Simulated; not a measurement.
# NaScSe2, PBE: a self-consistent calculation at fixed positions

Program: an electronic-structure code (development build), plane waves with its own PAW datasets. The cell matches entry 7062019 of the Crystallography Open Database, at 1.020 times its volume per atom.

## Input

Lengths are in Å, energies in eV and positions fractional. Keys for the starting density, mixing and convergence are left out.

```yaml
crystal:
  lattice:
    - [1.97239, 3.416279, 0.0]
    - [-1.97239, 3.416279, 0.0]
    - [0.0, -2.277516, 6.947899]
  atoms:
    - { symbol: Na, position: [0.0, 0.0, 0.0], spin: 0.25 }
    - { symbol: Sc, position: [0.5, 0.5, 0.5], spin: 0.25 }
    - { symbol: Se, position: [0.23958, 0.23958, 0.71874], spin: 0.25 }
    - { symbol: Se, position: [0.76042, 0.76042, 0.28126], spin: 0.25 }
kpoints:
  mp_grid: { grid: [5, 5, 3], shift: [0.0, 0.0, 0.0] }
magnetization:
  spin_polarized: true
scf:
  occupations: { method: fermi_dirac, width: 0.042 }
hamiltonian:
  pseudopotentials: { kind: paw }
  xc: pbe
basis:
  ecutwfc: 420
total_charge: 1.0
```

## Result

- Free energy: -14573.1355 eV per cell, -3643.2839 eV per atom (its zero depends on the PAW datasets)
- Energy extrapolated to zero smearing: -14573.1316 eV per cell
- Valence electrons: 51
- k-points at the start of the run: 24
- Spin: collinear, with every site's spin moment under 0.01 μB

Electrons near each atom are the smooth valence density's integral over a sphere (radii in Å: Na 1.40, Sc 1.40, Se 1.40). The spheres may overlap, only waves up to 11 Å⁻¹ are summed, and the values aren't ionic charges.

| Atom | Electrons |
|---|---|
| Na 1 | 8.21 |
| Sc 2 | 9.35 |
| Se 3 | 14.88 |
| Se 4 | 14.88 |

Long-wave Fourier components of the smooth valence density, as its integral over the cell times exp(-iG·r), in electrons:

| h k l | d, Å | Re | Im |
|---|---|---|---|
| 0 0 1 | 6.948 | -7.04 | 0.00 |
| 0 0 2 | 3.474 | -7.88 | 0.00 |
| 0 1 0 | 3.371 | 1.69 | 0.00 |
| 1 1 -1 | 3.371 | 1.69 | 0.00 |
| 1 0 0 | 3.371 | 1.69 | 0.00 |
| 0 1 -1 | 3.246 | -9.14 | 0.00 |
| 1 1 0 | 3.246 | -9.14 | 0.00 |
| 1 0 -1 | 3.246 | -9.14 | 0.00 |
| 0 1 1 | 2.857 | 32.8 | 0.00 |
| 1 1 -2 | 2.857 | 32.8 | 0.00 |
| 1 0 1 | 2.857 | 32.8 | 0.00 |
| 0 1 -2 | 2.642 | 7.15 | 0.00 |
| 1 1 1 | 2.642 | 7.15 | 0.00 |
| 1 0 -2 | 2.642 | 7.15 | 0.00 |

This state isn't known to be the ground state.
